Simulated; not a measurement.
# Br8Ta2, PBE0: a self-consistent calculation at fixed positions

Program: an electronic-structure code (development build), plane waves with its own PAW datasets. The cell is a known structure type with other elements put in, then strained and with its atoms displaced. It was generated, and needn't be a real material.

## Input

Lengths are in Å, energies in eV and positions fractional. Keys for the starting density, mixing and convergence are left out.

```yaml
crystal:
  lattice:
    - [-0.025325, 7.18163, -0.026302]
    - [6.338497, -3.613053, 0.017482]
    - [-0.600909, 3.616538, -6.523389]
  atoms:
    - { symbol: Br, position: [0.188524, 0.210352, 0.837366] }
    - { symbol: Br, position: [0.812635, 0.793485, 0.160595] }
    - { symbol: Br, position: [0.284557, 0.749615, 0.176796] }
    - { symbol: Br, position: [0.71834, 0.230676, 0.807465] }
    - { symbol: Br, position: [0.281699, 0.746958, 0.703856] }
    - { symbol: Br, position: [0.24873, 0.258969, 0.30695] }
    - { symbol: Br, position: [0.723806, 0.258103, 0.300851] }
    - { symbol: Br, position: [0.774398, 0.750922, 0.693479] }
    - { symbol: Ta, position: [0.268334, 0.999468, 0.000587] }
    - { symbol: Ta, position: [0.720317, 0.001283, 0.995299] }
kpoints:
  mp_grid: { grid: [2, 2, 2], shift: [0, 0, 0] }
magnetization:
  spin_polarized: false
scf:
  occupations: { method: fermi_dirac }
hamiltonian:
  pseudopotentials: { kind: paw }
  xc: pbe0
basis:
  ecutwfc: 420
```

## Result

The hybrid ran on the mesh above. Its free energy and density were then corrected to a 3×3×3 mesh, by adding the change that a PBE run showed between the two meshes.

- Free energy: -42149.7142 eV per cell, -4214.9714 eV per atom (its zero depends on the PAW datasets)
- Valence electrons: 82
- k-points at the start of the run: 8
- Spin: not polarised

Electrons near each atom are the smooth valence density's integral over a sphere (radii in Å: Br 1.40, Ta 1.40). The spheres may overlap, only waves up to 11 Å⁻¹ are summed, and the values aren't ionic charges.

| Atom | Electrons |
|---|---|
| Br 1 | 6.16 |
| Br 2 | 6.16 |
| Br 3 | 6.15 |
| Br 4 | 6.19 |
| Br 5 | 6.18 |
| Br 6 | 6.14 |
| Br 7 | 6.15 |
| Br 8 | 6.17 |
| Ta 9 | 11.06 |
| Ta 10 | 11.07 |

Long-wave Fourier components of the smooth valence density, as its integral over the cell times exp(-iG·r), in electrons:

| h k l | d, Å | Re | Im |
|---|---|---|---|
| 0 0 1 | 6.510 | 24.8 | 0.57 |
| 0 1 0 | 6.300 | 24.4 | -0.04 |
| 1 -1 1 | 5.755 | -3.64 | 0.05 |
| 1 0 0 | 5.700 | -2.32 | -0.14 |
| 1 0 1 | 5.532 | -2.92 | -0.14 |
| 1 -1 0 | 5.529 | -2.89 | 0.28 |
| 0 1 -1 | 4.747 | 22.2 | -0.55 |
| 0 1 1 | 4.335 | 17.5 | 1.66 |
| 1 -1 2 | 3.655 | -0.53 | -0.07 |
| 1 0 -1 | 3.626 | -0.29 | -0.82 |
| 2 -1 1 | 3.591 | -14.2 | -0.32 |
| 1 -2 1 | 3.579 | -1.70 | -0.96 |
| 1 1 0 | 3.552 | -1.07 | 0.90 |
| 1 0 2 | 3.497 | -0.87 | -0.69 |

This state isn't known to be the ground state.
